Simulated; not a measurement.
# Ir4Ge8Tb4, PBE: a self-consistent calculation at fixed positions

Program: an electronic-structure code (development build), plane waves with its own PAW datasets. The cell is disordered. It was generated, and needn't be a real material.

## Input

Lengths are in Å, energies in eV and positions fractional. Keys for the starting density, mixing and convergence are left out.

```yaml
crystal:
  lattice:
    - [6.756215, -1.723496, 0.349873]
    - [-1.160194, 6.85817, 1.572905]
    - [0.736992, 0.150377, 7.199953]
  atoms:
    - { symbol: Ir, position: [0.953139, 0.673487, 0.008405] }
    - { symbol: Ir, position: [0.490717, 0.649186, 0.508076] }
    - { symbol: Ir, position: [0.125647, 0.518953, 0.768828] }
    - { symbol: Ir, position: [0.927186, 0.40099, 0.336369] }
    - { symbol: Ge, position: [0.871675, 0.192755, 0.718084] }
    - { symbol: Ge, position: [0.760522, 0.006036, 0.491857] }
    - { symbol: Ge, position: [0.829629, 0.534806, 0.613874] }
    - { symbol: Ge, position: [0.453982, 0.30727, 0.728687] }
    - { symbol: Ge, position: [0.570711, 0.433269, 0.301643] }
    - { symbol: Ge, position: [0.031303, 0.796197, 0.302059] }
    - { symbol: Tb, position: [0.765379, 0.952972, 0.118147] }
    - { symbol: Tb, position: [0.160413, 0.043297, 0.558354] }
    - { symbol: Ge, position: [0.31262, 0.667793, 0.234212] }
    - { symbol: Ge, position: [0.673007, 0.341964, 0.969383] }
    - { symbol: Tb, position: [0.43768, 0.895094, 0.834163] }
    - { symbol: Tb, position: [0.248023, 0.301435, 0.09776] }
kpoints:
  mp_grid: { grid: [3, 3, 3], shift: [0.0, 0.0, 0.5] }
magnetization:
  spin_polarized: false
scf:
  occupations: { method: fermi_dirac }
  lower_state_search: "off"
hamiltonian:
  pseudopotentials: { kind: paw }
  xc: pbe
basis:
  ecutwfc: 420
```

## Result

- Free energy: -121856.9910 eV per cell, -7616.0619 eV per atom (its zero depends on the PAW datasets)
- Energy extrapolated to zero smearing: -121855.3992 eV per cell
- Valence electrons: 256
- k-points at the start of the run: 14
- Spin: not polarised

Electrons near each atom are the smooth valence density's integral over a sphere (radii in Å: Ir 1.40, Ge 1.40, Tb 1.40). The spheres may overlap, only waves up to 11 Å⁻¹ are summed, and the values aren't ionic charges.

| Atom | Electrons |
|---|---|
| Ir 1 | 16.01 |
| Ir 2 | 16.10 |
| Ir 3 | 16.04 |
| Ir 4 | 16.18 |
| Ge 5 | 13.38 |
| Ge 6 | 13.33 |
| Ge 7 | 13.44 |
| Ge 8 | 13.31 |
| Ge 9 | 13.10 |
| Ge 10 | 13.31 |
| Tb 11 | 17.02 |
| Tb 12 | 16.97 |
| Ge 13 | 13.25 |
| Ge 14 | 13.18 |
| Tb 15 | 17.04 |
| Tb 16 | 17.01 |

Long-wave Fourier components of the smooth valence density, as its integral over the cell times exp(-iG·r), in electrons:

| h k l | d, Å | Re | Im |
|---|---|---|---|
| 0 0 1 | 6.826 | -8.11 | -0.06 |
| 0 1 0 | 6.274 | -23.8 | -0.81 |
| 1 0 0 | 6.235 | 12.4 | 10.7 |
| 1 -1 0 | 5.862 | -8.14 | 2.15 |
| 0 1 1 | 5.532 | 15.7 | 5.09 |
| 1 0 1 | 5.327 | 1.84 | -14.3 |
| 1 -1 -1 | 4.550 | -16.1 | 15.6 |
| 1 -1 1 | 4.351 | -9.44 | -26.3 |
| 1 0 -1 | 4.112 | -7.35 | 4.63 |
| 0 1 -1 | 4.047 | -20.5 | -10.6 |
| 1 1 1 | 3.821 | -6.63 | 20.2 |
| 1 1 0 | 3.697 | 10.0 | 9.93 |
| 0 1 2 | 3.474 | 9.25 | -4.22 |
| 1 -2 0 | 3.465 | 20.7 | 44.1 |

This state isn't known to be the ground state.
